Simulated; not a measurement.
# Mn4Mg2, RPBE: a self-consistent calculation at fixed positions

Program: an electronic-structure code (development build), plane waves with its own PAW datasets. The cell is a known structure type with other elements put in, then strained and with its atoms displaced. It was generated, and needn't be a real material.

## Input

Lengths are in Å, energies in eV and positions fractional. Keys for the starting density, mixing and convergence are left out.

```yaml
crystal:
  lattice:
    - [-0.051478, 3.531887, 3.595915]
    - [3.573619, -0.029238, 3.573675]
    - [3.52115, 3.457177, 0.023232]
  atoms:
    - { symbol: Mn, position: [0.623637, 0.625026, 0.631676] }
    - { symbol: Mn, position: [0.113382, 0.650396, 0.625799] }
    - { symbol: Mn, position: [0.624208, 0.622154, 0.117254] }
    - { symbol: Mn, position: [0.634792, 0.126819, 0.612289] }
    - { symbol: Mg, position: [0.978366, 0.992326, 0.01821] }
    - { symbol: Mg, position: [0.251449, 0.251361, 0.249186] }
kpoints:
  mp_grid: { grid: [4, 5, 5], shift: [0.0, 0.5, 0.0] }
magnetization:
  spin_polarized: false
scf:
  occupations: { method: fermi_dirac, width: 0.0268 }
  lower_state_search: "off"
hamiltonian:
  pseudopotentials: { kind: paw }
  xc: rpbe
basis:
  ecutwfc: 420
```

## Result

- Free energy: -19465.0511 eV per cell, -3244.1752 eV per atom (its zero depends on the PAW datasets)
- Energy extrapolated to zero smearing: -19465.0422 eV per cell
- Valence electrons: 80
- k-points at the start of the run: 51
- Spin: not polarised

Electrons near each atom are the smooth valence density's integral over a sphere (radii in Å: Mn 1.40, Mg 1.40). The spheres may overlap, only waves up to 11 Å⁻¹ are summed, and the values aren't ionic charges.

| Atom | Electrons |
|---|---|
| Mn 1 | 14.66 |
| Mn 2 | 14.64 |
| Mn 3 | 14.69 |
| Mn 4 | 14.65 |
| Mg 5 | 9.08 |
| Mg 6 | 9.06 |

Long-wave Fourier components of the smooth valence density, as its integral over the cell times exp(-iG·r), in electrons:

| h k l | d, Å | Re | Im |
|---|---|---|---|
| 1 0 0 | 4.158 | -8.29 | 11.4 |
| 0 1 0 | 4.123 | -7.99 | 10.6 |
| 1 1 1 | 4.078 | -8.80 | -8.67 |
| 0 0 1 | 4.042 | -8.92 | 8.26 |
| 1 1 0 | 3.573 | 2.07 | 1.49 |
| 0 1 1 | 3.572 | -3.96 | -0.37 |
| 1 0 1 | 3.508 | -1.57 | 0.16 |
| 1 -1 0 | 2.540 | 13.4 | -1.14 |
| 1 2 1 | 2.527 | 12.7 | -0.47 |
| 1 0 -1 | 2.525 | 12.8 | 0.38 |
| 2 1 1 | 2.519 | 12.9 | 1.77 |
| 0 1 -1 | 2.487 | 12.8 | 1.05 |
| 1 1 2 | 2.467 | 12.9 | -0.83 |
| 1 -1 -1 | 2.170 | 17.1 | 18.3 |

This state isn't known to be the ground state.
